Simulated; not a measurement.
# Ti2Br6Cs2, PBE: a self-consistent calculation at fixed positions

Program: an electronic-structure code (development build), plane waves with its own PAW datasets. The cell is a known structure type with other elements put in, at an estimated volume. It was generated, and needn't be a real material.

## Input

Lengths are in Å, energies in eV and positions fractional. Keys for the starting density, mixing and convergence are left out.

```yaml
crystal:
  lattice:
    - [5.61034992, 0.0, 0.0]
    - [0.0, 5.61034992, 0.0]
    - [0.0, 0.0, 11.22069984]
  symmetry: { detect: false, time_reversal: true }
  atoms:
    - { symbol: Ti, position: [0.0, 0.0, 0.0], spin: 2.0 }
    - { symbol: Ti, position: [0.0, 0.0, 0.5], spin: 2.0 }
    - { symbol: Br, position: [0.5, 0.0, 0.0] }
    - { symbol: Br, position: [0.5, 0.0, 0.5] }
    - { symbol: Br, position: [0.0, 0.5, 0.0] }
    - { symbol: Br, position: [0.0, 0.5, 0.5] }
    - { symbol: Br, position: [0.0, 0.0, 0.25] }
    - { symbol: Br, position: [0.0, 0.0, 0.75] }
    - { symbol: Cs, position: [0.5, 0.5, 0.25] }
    - { symbol: Cs, position: [0.5, 0.5, 0.75] }
kpoints:
  mp_grid: { grid: [3, 3, 2], shift: [0.0, 0.0, 0.0] }
magnetization:
  spin_polarized: true
scf:
  occupations: { method: fermi_dirac, width: 0.037 }
hamiltonian:
  pseudopotentials: { kind: paw }
  xc: pbe
basis:
  ecutwfc: 420
```

## Result

- Free energy: -33052.8633 eV per cell, -3305.2863 eV per atom (its zero depends on the PAW datasets)
- Energy extrapolated to zero smearing: -33052.8544 eV per cell
- Valence electrons: 84
- k-points at the start of the run: 10
- Spin: collinear
- Total spin moment of the cell: about 4.0 μB

Electrons near each atom are the smooth valence density's integral over a sphere (radii in Å: Ti 1.40, Br 1.40, Cs 1.40). The spheres may overlap, only waves up to 11 Å⁻¹ are summed, and the values aren't ionic charges. The spin moments are the program's own, from other spheres that don't overlap.

| Atom | Electrons | Spin moment, μB |
|---|---|---|
| Ti 1 | 10.52 | 1.64 |
| Ti 2 | 10.52 | 1.64 |
| Br 3 | 6.09 | 0.00 |
| Br 4 | 6.09 | 0.00 |
| Br 5 | 6.09 | 0.00 |
| Br 6 | 6.09 | 0.00 |
| Br 7 | 6.09 | -0.01 |
| Br 8 | 6.09 | -0.01 |
| Cs 9 | 6.67 | 0.00 |
| Cs 10 | 6.67 | 0.00 |

Long-wave Fourier components of the smooth valence density, as the integral over the cell of the density times exp(-iG·r), in electrons:

| h k l | d, Å | Re | Im |
|---|---|---|---|
| 0 0 2 | 5.610 | 18.4 | 0.00 |
| 0 1 0 | 5.610 | 18.4 | 0.00 |
| 1 0 0 | 5.610 | 18.4 | 0.00 |
| 0 1 2 | 3.967 | 17.9 | 0.00 |
| 0 1 -2 | 3.967 | 17.9 | 0.00 |
| 1 0 2 | 3.967 | 17.9 | 0.00 |
| 1 0 -2 | 3.967 | 17.9 | 0.00 |
| 1 1 0 | 3.967 | 17.9 | 0.00 |
| 1 -1 0 | 3.967 | 17.9 | 0.00 |
| 1 1 1 | 3.740 | 0.04 | 0.00 |
| 1 1 -1 | 3.740 | 0.03 | 0.00 |
| 1 -1 1 | 3.740 | -0.04 | 0.00 |
| 1 -1 -1 | 3.740 | -0.03 | 0.00 |
| 1 1 2 | 3.239 | -11.2 | 0.00 |

This state isn't known to be the ground state.
